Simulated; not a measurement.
# Sm2Bi2Se6Cd2, PBEsol: a self-consistent calculation at fixed positions

Program: an electronic-structure code (development build), plane waves with its own PAW datasets. The cell is a crystal's, with a point defect. It was generated, and needn't be a real material.

## Input

Lengths are in Å, energies in eV and positions fractional. Keys for the starting density, mixing and convergence are left out.

```yaml
crystal:
  lattice:
    - [4.079083, 9.4e-05, -0.002043]
    - [2.039368, -7.487852, 7.2e-05]
    - [0.005323, 0.001553, -10.635058]
  atoms:
    - { symbol: Sm, position: [0.023509, 0.028485, 0.990241] }
    - { symbol: Sm, position: [0.954122, 0.989858, 0.505842] }
    - { symbol: Bi, position: [0.800379, 0.501007, 0.740813] }
    - { symbol: Bi, position: [0.210846, 0.508237, 0.274336] }
    - { symbol: Se, position: [0.455987, 0.085162, 0.752208] }
    - { symbol: Cd, position: [0.471788, 0.925533, 0.247523] }
    - { symbol: Se, position: [0.373788, 0.237724, 0.973855] }
    - { symbol: Se, position: [0.621728, 0.734233, 0.452521] }
    - { symbol: Se, position: [0.516617, 0.755848, 0.047249] }
    - { symbol: Cd, position: [0.314856, 0.231427, 0.528398] }
    - { symbol: Se, position: [0.038983, 0.863492, 0.756417] }
    - { symbol: Se, position: [0.940651, 0.089636, 0.263175] }
kpoints:
  mp_grid: { grid: [5, 3, 2], shift: [0.5, 0.0, 0.0] }
magnetization:
  spin_polarized: false
scf:
  occupations: { method: cold, width: 0.028 }
  lower_state_search: "off"
hamiltonian:
  pseudopotentials: { kind: paw }
  xc: pbesol
basis:
  ecutwfc: 420
```

## Result

- Free energy: -89679.8521 eV per cell, -7473.3210 eV per atom (its zero depends on the PAW datasets)
- Energy extrapolated to zero smearing: -89679.8491 eV per cell
- Valence electrons: 198
- k-points at the start of the run: 16
- Spin: not polarised

Electrons near each atom are the smooth valence density's integral over a sphere (radii in Å: Sm 1.40, Bi 1.40, Se 1.40, Cd 1.40). The spheres may overlap, only waves up to 11 Å⁻¹ are summed, and the values aren't ionic charges.

| Atom | Electrons |
|---|---|
| Sm 1 | 14.03 |
| Sm 2 | 13.92 |
| Bi 3 | 12.59 |
| Bi 4 | 12.57 |
| Se 5 | 15.00 |
| Cd 6 | 19.20 |
| Se 7 | 15.18 |
| Se 8 | 15.00 |
| Se 9 | 15.06 |
| Cd 10 | 18.89 |
| Se 11 | 15.01 |
| Se 12 | 15.40 |

Long-wave Fourier components of the smooth valence density, as its integral over the cell times exp(-iG·r), in electrons:

| h k l | d, Å | Re | Im |
|---|---|---|---|
| 0 0 1 | 10.635 | -6.78 | -5.30 |
| 0 1 0 | 7.488 | 55.6 | -0.32 |
| 0 1 -1 | 6.123 | -8.32 | 5.68 |
| 0 1 1 | 6.122 | 14.5 | -3.22 |
| 0 0 2 | 5.317 | -3.79 | 4.54 |
| 0 1 -2 | 4.336 | 0.72 | -11.0 |
| 0 1 2 | 4.335 | -0.16 | -11.7 |
| 1 0 0 | 3.936 | -13.6 | -16.6 |
| 1 1 0 | 3.936 | -20.8 | -10.7 |
| 0 2 0 | 3.744 | 6.35 | -7.84 |
| 1 0 1 | 3.692 | -10.1 | 2.96 |
| 1 1 1 | 3.692 | -1.54 | -9.67 |
| 1 1 -1 | 3.690 | 22.0 | -3.02 |
| 1 0 -1 | 3.690 | -3.60 | -15.0 |

This state isn't known to be the ground state.
